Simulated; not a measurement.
# Li3Sb, PBE: a self-consistent calculation at fixed positions

Program: an electronic-structure code (development build), plane waves with its own PAW datasets. The cell is strained, with displaced atoms. It was generated, and needn't be a real material.

## Input

Lengths are in Å, energies in eV and positions fractional. Keys for the starting density, mixing and convergence are left out.

```yaml
crystal:
  lattice:
    - [-0.001604, 3.466377, 3.308567]
    - [3.367293, 0.10607, 3.200892]
    - [3.302366, 3.293775, 0.170997]
  atoms:
    - { symbol: Li, position: [0.516952, 0.50522, 0.494943] }
    - { symbol: Li, position: [0.257923, 0.164529, 0.280298] }
    - { symbol: Li, position: [0.73625, 0.735446, 0.744511] }
    - { symbol: Sb, position: [0.007021, 0.941323, 0.994947] }
kpoints:
  mp_grid: { grid: [5, 5, 5], shift: [0.0, 0.0, 0.0] }
magnetization:
  spin_polarized: false
scf:
  occupations: { method: fermi_dirac }
  lower_state_search: "off"
hamiltonian:
  pseudopotentials: { kind: paw }
  xc: pbe
basis:
  ecutwfc: 420
```

## Result

- Free energy: -7100.8891 eV per cell, -1775.2223 eV per atom (its zero depends on the PAW datasets)
- Energy extrapolated to zero smearing: -7100.8877 eV per cell
- Valence electrons: 24
- k-points at the start of the run: 63
- Spin: not polarised

Electrons near each atom are the smooth valence density's integral over a sphere (radii in Å: Li 1.40, Sb 1.40). The spheres may overlap, only waves up to 11 Å⁻¹ are summed, and the values aren't ionic charges.

| Atom | Electrons |
|---|---|
| Li 1 | 2.55 |
| Li 2 | 2.79 |
| Li 3 | 2.75 |
| Sb 4 | 13.23 |

Long-wave Fourier components of the smooth valence density, as its integral over the cell times exp(-iG·r), in electrons:

| h k l | d, Å | Re | Im |
|---|---|---|---|
| 1 1 1 | 3.889 | 7.90 | 3.99 |
| 1 0 0 | 3.888 | 8.46 | -0.26 |
| 0 1 0 | 3.717 | 8.62 | 4.15 |
| 0 0 1 | 3.621 | 7.80 | 0.30 |
| 0 1 1 | 3.335 | 7.06 | 2.85 |
| 1 0 1 | 3.317 | 7.73 | -0.03 |
| 1 1 0 | 3.160 | 7.07 | 1.45 |
| 2 1 1 | 2.393 | 11.5 | 2.70 |
| 1 -1 0 | 2.377 | 11.1 | -3.85 |
| 1 1 2 | 2.327 | 11.1 | 3.02 |
| 1 2 1 | 2.318 | 9.32 | 5.98 |
| 1 0 -1 | 2.270 | 11.4 | -0.42 |
| 0 1 -1 | 2.196 | 10.3 | 3.14 |
| 2 0 1 | 2.051 | 5.21 | -0.09 |

This state isn't known to be the ground state.
